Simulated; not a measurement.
# NiRh2Se4, a composed functional: a self-consistent calculation at fixed positions

Program: an electronic-structure code (development build), plane waves with its own PAW datasets. The cell matches entry 1008058 of the Crystallography Open Database, at 0.976 times its volume per atom.

## Input

Lengths are in Å, energies in eV and positions fractional. Keys for the starting density, mixing and convergence are left out.

```yaml
crystal:
  lattice:
    - [0.0, 3.620099, 0.0]
    - [6.232174, 0.0, 0.0]
    - [-2.905851, 1.81005, -5.374802]
  atoms:
    - { symbol: Ni, position: [0.0, 0.0, 0.0] }
    - { symbol: Rh, position: [0.266, 0.712, 0.468] }
    - { symbol: Rh, position: [0.734, 0.288, 0.532] }
    - { symbol: Se, position: [0.366, 0.981, 0.268] }
    - { symbol: Se, position: [0.634, 0.019, 0.732] }
    - { symbol: Se, position: [0.882, 0.455, 0.236] }
    - { symbol: Se, position: [0.118, 0.545, 0.764] }
kpoints:
  mp_grid: { grid: [5, 4, 4], shift: [0.0, 0.5, 0.5] }
magnetization:
  spin_polarized: false
scf:
  occupations: { method: fermi_dirac }
  lower_state_search: "off"
hamiltonian:
  pseudopotentials: { kind: paw }
  xc: { exchange: r2scan, correlation: pbesol }
basis:
  ecutwfc: 500
```

## Result

- Free energy: -40635.3453 eV per cell, -5805.0493 eV per atom (its zero depends on the PAW datasets)
- Energy extrapolated to zero smearing: -40635.2905 eV per cell
- Valence electrons: 116
- k-points at the start of the run: 40
- Spin: not polarised

Electrons near each atom are the smooth valence density's integral over a sphere (radii in Å: Ni 1.38, Rh 1.40, Se 1.40). The spheres may overlap, only waves up to 11 Å⁻¹ are summed, and the values aren't ionic charges.

| Atom | Electrons |
|---|---|
| Ni 1 | 17.69 |
| Rh 2 | 16.54 |
| Rh 3 | 16.54 |
| Se 4 | 15.22 |
| Se 5 | 15.22 |
| Se 6 | 15.30 |
| Se 7 | 15.30 |

Long-wave Fourier components of the smooth valence density, as its integral over the cell times exp(-iG·r), in electrons:

| h k l | d, Å | Re | Im |
|---|---|---|---|
| 0 1 0 | 5.482 | 10.3 | 0.00 |
| 0 0 1 | 5.375 | -12.8 | 0.00 |
| 0 1 -1 | 5.299 | 16.3 | 0.00 |
| 1 0 0 | 3.431 | 13.7 | 0.00 |
| 1 0 1 | 3.431 | 13.7 | 0.00 |
| 0 1 1 | 3.160 | 15.5 | 0.00 |
| 1 -1 1 | 3.130 | 11.5 | 0.00 |
| 1 1 0 | 3.130 | 11.5 | 0.00 |
| 0 2 -1 | 3.114 | 17.2 | 0.00 |
| 0 1 -2 | 3.055 | 18.4 | 0.00 |
| 0 2 0 | 2.741 | 32.6 | 0.00 |
| 1 1 1 | 2.728 | -39.1 | 0.00 |
| 1 -1 0 | 2.728 | -39.1 | 0.00 |
| 0 0 2 | 2.687 | -8.68 | 0.00 |

This state isn't known to be the ground state.
